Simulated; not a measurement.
# Bi4Li4S4, PBE: a self-consistent calculation at fixed positions

Program: an electronic-structure code (development build), plane waves with its own PAW datasets. The cell is a known structure type with other elements put in, at an estimated volume. It was generated, and needn't be a real material.

## Input

Lengths are in Å, energies in eV and positions fractional. Keys for the starting density, mixing and convergence are left out.

```yaml
crystal:
  lattice:
    - [7.490689, 0.0, 0.0]
    - [0.0, 8.987056, 0.0]
    - [0.0, 0.0, 3.665656]
  atoms:
    - { symbol: Bi, position: [0.13, 0.127, 0.25] }
    - { symbol: Bi, position: [0.87, 0.873, 0.75] }
    - { symbol: Bi, position: [0.63, 0.373, 0.25] }
    - { symbol: Bi, position: [0.37, 0.627, 0.75] }
    - { symbol: Li, position: [0.48, 0.82, 0.25] }
    - { symbol: Li, position: [0.52, 0.18, 0.75] }
    - { symbol: Li, position: [0.98, 0.68, 0.25] }
    - { symbol: Li, position: [0.02, 0.32, 0.75] }
    - { symbol: S, position: [0.825, 0.04, 0.25] }
    - { symbol: S, position: [0.175, 0.96, 0.75] }
    - { symbol: S, position: [0.325, 0.46, 0.25] }
    - { symbol: S, position: [0.675, 0.54, 0.75] }
kpoints:
  mp_grid: { grid: [3, 2, 5], shift: [0.5, 0.5, 0.5] }
magnetization:
  spin_polarized: false
scf:
  occupations: { method: methfessel_paxton, width: 0.0196 }
  lower_state_search: "off"
hamiltonian:
  pseudopotentials: { kind: paw }
  xc: pbe
basis:
  ecutwfc: 420
```

## Result

- Free energy: -54006.0262 eV per cell, -4500.5022 eV per atom (its zero depends on the PAW datasets)
- Energy extrapolated to zero smearing: -54006.0256 eV per cell
- Valence electrons: 96
- k-points at the start of the run: 6
- Spin: not polarised

Electrons near each atom are the smooth valence density's integral over a sphere (radii in Å: Bi 1.40, Li 1.40, S 1.32). The spheres may overlap, only waves up to 11 Å⁻¹ are summed, and the values aren't ionic charges.

| Atom | Electrons |
|---|---|
| Bi 1 | 13.21 |
| Bi 2 | 13.21 |
| Bi 3 | 13.21 |
| Bi 4 | 13.21 |
| Li 5 | 2.62 |
| Li 6 | 2.62 |
| Li 7 | 2.62 |
| Li 8 | 2.62 |
| S 9 | 5.67 |
| S 10 | 5.67 |
| S 11 | 5.67 |
| S 12 | 5.67 |

Long-wave Fourier components of the smooth valence density, as its integral over the cell times exp(-iG·r), in electrons:

| h k l | d, Å | Re | Im |
|---|---|---|---|
| 1 1 0 | 5.754 | 27.8 | 0.00 |
| 1 -1 0 | 5.754 | 27.8 | 0.00 |
| 0 2 0 | 4.494 | 7.44 | 0.00 |
| 1 2 0 | 3.853 | -21.7 | 0.00 |
| 1 -2 0 | 3.853 | 21.7 | 0.00 |
| 2 0 0 | 3.745 | -2.87 | 0.00 |
| 2 1 0 | 3.457 | -24.9 | 0.00 |
| 2 -1 0 | 3.457 | 24.9 | 0.00 |
| 0 1 1 | 3.394 | -21.8 | 0.00 |
| 0 1 -1 | 3.394 | 21.8 | 0.00 |
| 1 1 1 | 3.092 | -7.31 | 0.00 |
| 1 1 -1 | 3.092 | 7.31 | 0.00 |
| 1 -1 1 | 3.092 | -7.31 | 0.00 |
| 1 -1 -1 | 3.092 | 7.31 | 0.00 |

This state isn't known to be the ground state.
